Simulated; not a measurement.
# OF2, PBE: a self-consistent calculation at fixed positions

Program: an electronic-structure code (development build), plane waves with its own PAW datasets. The system is an isolated atom, molecule or cluster in a periodic box.

## Input

Lengths are in Å, energies in eV and positions fractional. Keys for the starting density, mixing and convergence are left out.

```yaml
crystal:
  lattice:
    - [11.750655, 0.0, 0.0]
    - [0.0, 11.758974, 0.0]
    - [0.0, 0.0, 12.722687]
  atoms:
    - { symbol: O, position: [0.533247221, 0.521814376, 0.524013167] }
    - { symbol: F, position: [0.49965848, 0.533577408, 0.431092185] }
    - { symbol: F, position: [0.466752779, 0.466422592, 0.568907815] }
kpoints:
  mp_grid: { grid: [1, 1, 1], shift: [0.0, 0.0, 0.0] }
magnetization:
  spin_polarized: false
scf:
  occupations: { method: fixed }
  lower_state_search: "off"
hamiltonian:
  pseudopotentials: { kind: paw }
  xc: pbe
basis:
  ecutwfc: 420
```

## Result

- Free energy: -2173.8163 eV per cell, -724.6054 eV per atom (its zero depends on the PAW datasets)
- Valence electrons: 20
- k-points at the start of the run: 1
- Spin: not polarised

Electrons near each atom are the smooth valence density's integral over a sphere (radii in Å: O 0.95, F 0.96). The spheres may overlap, only waves up to 11 Å⁻¹ are summed, and the values aren't ionic charges.

| Atom | Electrons |
|---|---|
| O 1 | 6.74 |
| F 2 | 7.02 |
| F 3 | 7.26 |

Long-wave Fourier components of the smooth valence density, as its integral over the cell times exp(-iG·r), in electrons:

| h k l | d, Å | Re | Im |
|---|---|---|---|
| 0 0 1 | 12.723 | -18.3 | 0.86 |
| 0 1 0 | 11.759 | -19.2 | 0.81 |
| 1 0 0 | 11.751 | -19.3 | -0.21 |
| 0 1 1 | 8.636 | 18.6 | -1.62 |
| 0 1 -1 | 8.636 | 16.5 | 0.04 |
| 1 0 1 | 8.632 | 18.0 | -0.66 |
| 1 0 -1 | 8.632 | 17.2 | 0.85 |
| 1 1 0 | 8.312 | 18.1 | -0.61 |
| 1 -1 0 | 8.312 | 19.0 | 1.00 |
| 1 1 1 | 6.958 | -18.0 | 1.28 |
| 1 1 -1 | 6.958 | -15.1 | 0.11 |
| 1 -1 1 | 6.958 | -16.7 | 0.02 |
| 1 -1 -1 | 6.958 | -18.0 | -1.74 |
| 0 0 2 | 6.361 | 13.7 | -1.61 |

This state isn't known to be the ground state.
